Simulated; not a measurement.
# Ag2Te4Ga2, r2SCAN: a self-consistent calculation at fixed positions

Program: an electronic-structure code (development build), plane waves with its own PAW datasets. The cell matches entry 1509354 of the Crystallography Open Database, at 1.006 times its volume per atom.

## Input

Lengths are in Å, energies in eV and positions fractional. Keys for the starting density, mixing and convergence are left out.

```yaml
crystal:
  lattice:
    - [0.0, 6.300688, 0.0]
    - [6.300688, 0.0, 0.0]
    - [3.150344, 3.150344, -5.982046]
  atoms:
    - { symbol: Ag, position: [0.0, 0.0, 0.0] }
    - { symbol: Ag, position: [0.75, 0.25, 0.5] }
    - { symbol: Te, position: [0.375, 0.385, 0.75] }
    - { symbol: Te, position: [0.615, 0.125, 0.25] }
    - { symbol: Te, position: [0.875, 0.865, 0.75] }
    - { symbol: Te, position: [0.135, 0.625, 0.25] }
    - { symbol: Ga, position: [0.5, 0.5, 0.0] }
    - { symbol: Ga, position: [0.25, 0.75, 0.5] }
kpoints:
  mp_grid: { grid: [3, 3, 3], shift: [0.0, 0.0, 0.0] }
magnetization:
  spin_polarized: false
scf:
  occupations: { method: fermi_dirac }
  lower_state_search: "off"
hamiltonian:
  pseudopotentials: { kind: paw }
  xc: r2scan
basis:
  ecutwfc: 500
```

## Result

- Free energy: -50770.3130 eV per cell, -6346.2891 eV per atom (its zero depends on the PAW datasets)
- Energy extrapolated to zero smearing: -50770.3117 eV per cell
- Valence electrons: 128
- k-points at the start of the run: 6
- Spin: not polarised

Electrons near each atom are the smooth valence density's integral over a sphere (radii in Å: Ag 1.40, Te 1.40, Ga 1.40). The spheres may overlap, only waves up to 11 Å⁻¹ are summed, and the values aren't ionic charges.

| Atom | Electrons |
|---|---|
| Ag 1 | 18.15 |
| Ag 2 | 18.15 |
| Te 3 | 14.20 |
| Te 4 | 14.20 |
| Te 5 | 14.20 |
| Te 6 | 14.20 |
| Ga 7 | 11.99 |
| Ga 8 | 11.99 |

Long-wave Fourier components of the smooth valence density, as its integral over the cell times exp(-iG·r), in electrons:

| h k l | d, Å | Re | Im |
|---|---|---|---|
| 0 1 0 | 5.575 | 4.14 | -4.14 |
| 0 1 1 | 5.575 | 4.14 | 4.14 |
| 1 0 0 | 5.575 | 4.14 | 4.14 |
| 1 0 1 | 5.575 | 4.14 | -4.14 |
| 1 1 0 | 3.573 | 47.9 | 42.9 |
| 1 -1 1 | 3.573 | 47.9 | 42.9 |
| 1 -1 -1 | 3.573 | 47.9 | -42.9 |
| 1 1 2 | 3.573 | 47.9 | -42.9 |
| 0 1 -1 | 3.370 | 5.06 | 5.06 |
| 1 0 -1 | 3.370 | 5.06 | -5.06 |
| 0 1 2 | 3.370 | 5.06 | -5.06 |
| 1 0 2 | 3.370 | 5.06 | 5.06 |
| 0 2 1 | 3.150 | 5.71 | 0.00 |
| 2 0 1 | 3.150 | 5.71 | 0.00 |

This state isn't known to be the ground state.
